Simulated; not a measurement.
# K4Br12Te2, r2SCAN: a self-consistent calculation at fixed positions

Program: an electronic-structure code (development build), plane waves with its own PAW datasets. The cell is a crystal's, with a point defect. It was generated, and needn't be a real material. It carries a charge of -1 e.

## Input

Lengths are in Å, energies in eV and positions fractional. Keys for the starting density, mixing and convergence are left out.

```yaml
crystal:
  lattice:
    - [-5.32877, 0.063448, 5.362616]
    - [5.112894, 0.04296, 5.146739]
    - [-0.020488, 10.57035, 0.106409]
  atoms:
    - { symbol: K, position: [0.014607, 0.50649, 0.246183] }
    - { symbol: K, position: [0.508534, 0.993362, 0.751438] }
    - { symbol: Br, position: [0.990001, 0.512782, 0.740602] }
    - { symbol: K, position: [0.525746, 0.994689, 0.252151] }
    - { symbol: Te, position: [0.994583, 0.981355, 0.998665] }
    - { symbol: Te, position: [0.500378, 0.50523, 0.486439] }
    - { symbol: K, position: [0.244358, 0.738482, 0.504955] }
    - { symbol: Br, position: [0.733348, 0.25455, 0.015779] }
    - { symbol: Br, position: [0.986824, 0.001242, 0.223922] }
    - { symbol: Br, position: [0.498152, 0.490627, 0.743564] }
    - { symbol: Br, position: [0.253889, 0.758753, 0.996392] }
    - { symbol: Br, position: [0.756035, 0.230135, 0.506672] }
    - { symbol: Br, position: [0.986051, 0.023115, 0.746485] }
    - { symbol: Br, position: [0.49697, 0.487232, 0.25917] }
    - { symbol: Br, position: [0.246737, 0.223993, 0.005698] }
    - { symbol: Br, position: [0.744514, 0.75234, 0.501739] }
    - { symbol: Br, position: [0.246747, 0.254778, 0.496083] }
    - { symbol: Br, position: [0.760219, 0.752334, 0.007671] }
kpoints:
  mp_grid: { grid: [3, 3, 2], shift: [0.0, 0.0, 0.0] }
magnetization:
  spin_polarized: false
scf:
  occupations: { method: fermi_dirac }
  lower_state_search: "off"
hamiltonian:
  pseudopotentials: { kind: paw }
  xc: r2scan
total_charge: -1
basis:
  ecutwfc: 500
```

## Result

- Free energy: -53682.6542 eV per cell, -2982.3697 eV per atom (its zero depends on the PAW datasets)
- Energy extrapolated to zero smearing: -53682.5778 eV per cell
- Valence electrons: 153
- k-points at the start of the run: 10
- Spin: not polarised

Electrons near each atom are the smooth valence density's integral over a sphere (radii in Å: K 1.40, Br 1.40, Te 1.40). The spheres may overlap, only waves up to 11 Å⁻¹ are summed, and the values aren't ionic charges.

| Atom | Electrons |
|---|---|
| K 1 | 7.78 |
| K 2 | 7.78 |
| Br 3 | 6.05 |
| K 4 | 7.79 |
| Te 5 | 14.16 |
| Te 6 | 14.24 |
| K 7 | 7.98 |
| Br 8 | 6.09 |
| Br 9 | 6.27 |
| Br 10 | 6.08 |
| Br 11 | 6.14 |
| Br 12 | 6.08 |
| Br 13 | 6.10 |
| Br 14 | 6.23 |
| Br 15 | 6.15 |
| Br 16 | 6.11 |
| Br 17 | 6.11 |
| Br 18 | 6.21 |

Long-wave Fourier components of the smooth valence density, as the integral over the cell of the density times exp(-iG·r), in electrons:

| h k l | d, Å | Re | Im |
|---|---|---|---|
| 0 0 1 | 10.569 | -1.71 | -3.05 |
| 1 0 0 | 7.559 | -1.38 | 1.12 |
| 0 1 0 | 7.254 | 2.56 | 3.24 |
| 1 0 1 | 6.198 | 28.0 | 1.93 |
| 1 0 -1 | 6.100 | 27.4 | 2.01 |
| 0 1 1 | 6.013 | 29.0 | 2.08 |
| 0 1 -1 | 5.949 | 29.8 | -3.09 |
| 0 0 2 | 5.284 | 22.2 | -2.53 |
| 1 1 0 | 5.250 | 22.0 | 5.19 |
| 1 -1 0 | 5.218 | 18.6 | 1.97 |
| 1 1 1 | 4.740 | 0.66 | 1.87 |
| 1 -1 1 | 4.684 | 2.80 | -4.59 |
| 1 -1 -1 | 4.672 | 0.98 | -4.76 |
| 1 1 -1 | 4.665 | -3.87 | -0.64 |

This state isn't known to be the ground state.
